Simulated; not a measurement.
# BSn5SiRh6, r2SCAN: a self-consistent calculation at fixed positions

Program: an electronic-structure code (development build), plane waves with its own PAW datasets. The cell is a crystal's, with a point defect. It was generated, and needn't be a real material.

## Input

Lengths are in Å, energies in eV and positions fractional. Keys for the starting density, mixing and convergence are left out.

```yaml
crystal:
  lattice:
    - [3.279801, 5.698007, -0.314718]
    - [-3.260231, 5.686708, -0.239059]
    - [-0.064396, -0.272126, 5.804096]
  atoms:
    - { symbol: B, position: [0.017036, 0.950237, 0.494436] }
    - { symbol: Sn, position: [0.99053, 0.615141, 0.021641] }
    - { symbol: Sn, position: [0.578597, 0.426073, 0.989696] }
    - { symbol: Sn, position: [0.400248, 0.011365, 0.992725] }
    - { symbol: Si, position: [0.9812, 0.009533, 0.017196] }
    - { symbol: Sn, position: [0.390238, 0.287424, 0.52094] }
    - { symbol: Sn, position: [0.680223, 0.681757, 0.553179] }
    - { symbol: Rh, position: [0.246905, 0.739801, 0.255265] }
    - { symbol: Rh, position: [0.740808, 0.01627, 0.77581] }
    - { symbol: Rh, position: [0.068156, 0.185576, 0.265768] }
    - { symbol: Rh, position: [0.248823, 0.728062, 0.755717] }
    - { symbol: Rh, position: [0.79201, 0.971055, 0.250282] }
    - { symbol: Rh, position: [0.008442, 0.243801, 0.754763] }
kpoints:
  mp_grid: { grid: [3, 3, 3], shift: [0.0, 0.0, 0.0] }
magnetization:
  spin_polarized: false
scf:
  occupations: { method: fermi_dirac, width: 0.0546 }
  lower_state_search: "off"
hamiltonian:
  pseudopotentials: { kind: paw }
  xc: r2scan
basis:
  ecutwfc: 500
```

## Result

- Free energy: -69480.3105 eV per cell, -5344.6393 eV per atom (its zero depends on the PAW datasets)
- Energy extrapolated to zero smearing: -69480.2852 eV per cell
- Valence electrons: 179
- k-points at the start of the run: 14
- Spin: not polarised

Electrons near each atom are the smooth valence density's integral over a sphere (radii in Å: B 1.15, Sn 1.40, Si 1.40, Rh 1.40). The spheres may overlap, only waves up to 11 Å⁻¹ are summed, and the values aren't ionic charges.

| Atom | Electrons |
|---|---|
| B 1 | 3.29 |
| Sn 2 | 12.61 |
| Sn 3 | 12.47 |
| Sn 4 | 12.47 |
| Si 5 | 6.51 |
| Sn 6 | 12.29 |
| Sn 7 | 12.19 |
| Rh 8 | 16.88 |
| Rh 9 | 17.02 |
| Rh 10 | 16.80 |
| Rh 11 | 16.68 |
| Rh 12 | 17.12 |
| Rh 13 | 16.50 |

Long-wave Fourier components of the smooth valence density, as its integral over the cell times exp(-iG·r), in electrons:

| h k l | d, Å | Re | Im |
|---|---|---|---|
| 0 0 1 | 5.783 | 14.1 | 4.58 |
| 1 1 0 | 5.673 | 15.8 | 6.25 |
| 1 0 0 | 5.670 | 14.9 | -4.93 |
| 0 1 0 | 5.661 | 22.7 | 3.69 |
| 1 1 -1 | 4.258 | 2.74 | 3.85 |
| 1 0 -1 | 4.191 | 11.2 | 8.54 |
| 0 1 -1 | 4.103 | -2.78 | 9.09 |
| 0 1 1 | 3.990 | 6.05 | -4.34 |
| 1 0 1 | 3.919 | -3.14 | -7.82 |
| 1 1 1 | 3.870 | 6.11 | -0.53 |
| 2 1 0 | 3.276 | -17.5 | -28.9 |
| 1 2 0 | 3.271 | -21.1 | 24.6 |
| 1 -1 0 | 3.269 | 0.40 | 18.4 |
| 2 1 -1 | 2.973 | -32.7 | 14.1 |

This state isn't known to be the ground state.
